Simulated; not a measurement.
# As3Y2, r2SCAN: a self-consistent calculation at fixed positions

Program: an electronic-structure code (development build), plane waves with its own PAW datasets. The cell is a known structure type with other elements put in, at an estimated volume. It was generated, and needn't be a real material.

## Input

Lengths are in Å, energies in eV and positions fractional. Keys for the starting density, mixing and convergence are left out.

```yaml
crystal:
  lattice:
    - [2.254471, 3.904856, 0.0]
    - [-2.254471, 3.904856, 0.0]
    - [0.0, 0.0, 6.952377]
  atoms:
    - { symbol: As, position: [0.0, 0.0, 0.0] }
    - { symbol: As, position: [0.3333, 0.3334, 0.6488] }
    - { symbol: As, position: [0.6667, 0.6666, 0.3512] }
    - { symbol: "Y", position: [0.3333, 0.3334, 0.2422] }
    - { symbol: "Y", position: [0.6667, 0.6666, 0.7578] }
kpoints:
  mp_grid: { grid: [5, 5, 3], shift: [0.0, 0.0, 0.5] }
magnetization:
  spin_polarized: false
scf:
  occupations: { method: fermi_dirac }
  lower_state_search: "off"
hamiltonian:
  pseudopotentials: { kind: paw }
  xc: r2scan
basis:
  ecutwfc: 500
```

## Result

- Free energy: -22317.2117 eV per cell, -4463.4423 eV per atom (its zero depends on the PAW datasets)
- Energy extrapolated to zero smearing: -22317.1355 eV per cell
- Valence electrons: 67
- k-points at the start of the run: 24
- Spin: not polarised

Electrons near each atom are the smooth valence density's integral over a sphere (radii in Å: As 1.40, Y 1.40). The spheres may overlap, only waves up to 11 Å⁻¹ are summed, and the values aren't ionic charges.

| Atom | Electrons |
|---|---|
| As 1 | 13.98 |
| As 2 | 14.22 |
| As 3 | 14.22 |
| Y 4 | 8.95 |
| Y 5 | 8.95 |

Long-wave Fourier components of the smooth valence density, as its integral over the cell times exp(-iG·r), in electrons:

| h k l | d, Å | Re | Im |
|---|---|---|---|
| 0 0 1 | 6.952 | -1.74 | 0.00 |
| 0 1 0 | 3.905 | -6.74 | 0.00 |
| 1 0 0 | 3.905 | -6.72 | 0.00 |
| 1 1 0 | 3.905 | -6.72 | 0.00 |
| 0 0 2 | 3.476 | -7.69 | 0.00 |
| 0 1 1 | 3.405 | 22.1 | 0.00 |
| 0 1 -1 | 3.405 | 12.2 | 0.00 |
| 1 0 1 | 3.405 | 22.0 | 0.00 |
| 1 0 -1 | 3.405 | 12.1 | 0.00 |
| 1 1 1 | 3.405 | 12.1 | 0.00 |
| 1 1 -1 | 3.405 | 22.0 | 0.00 |
| 0 1 2 | 2.596 | 0.41 | 0.00 |
| 0 1 -2 | 2.596 | 31.9 | 0.00 |
| 1 0 2 | 2.596 | 0.39 | 0.00 |

This state isn't known to be the ground state.
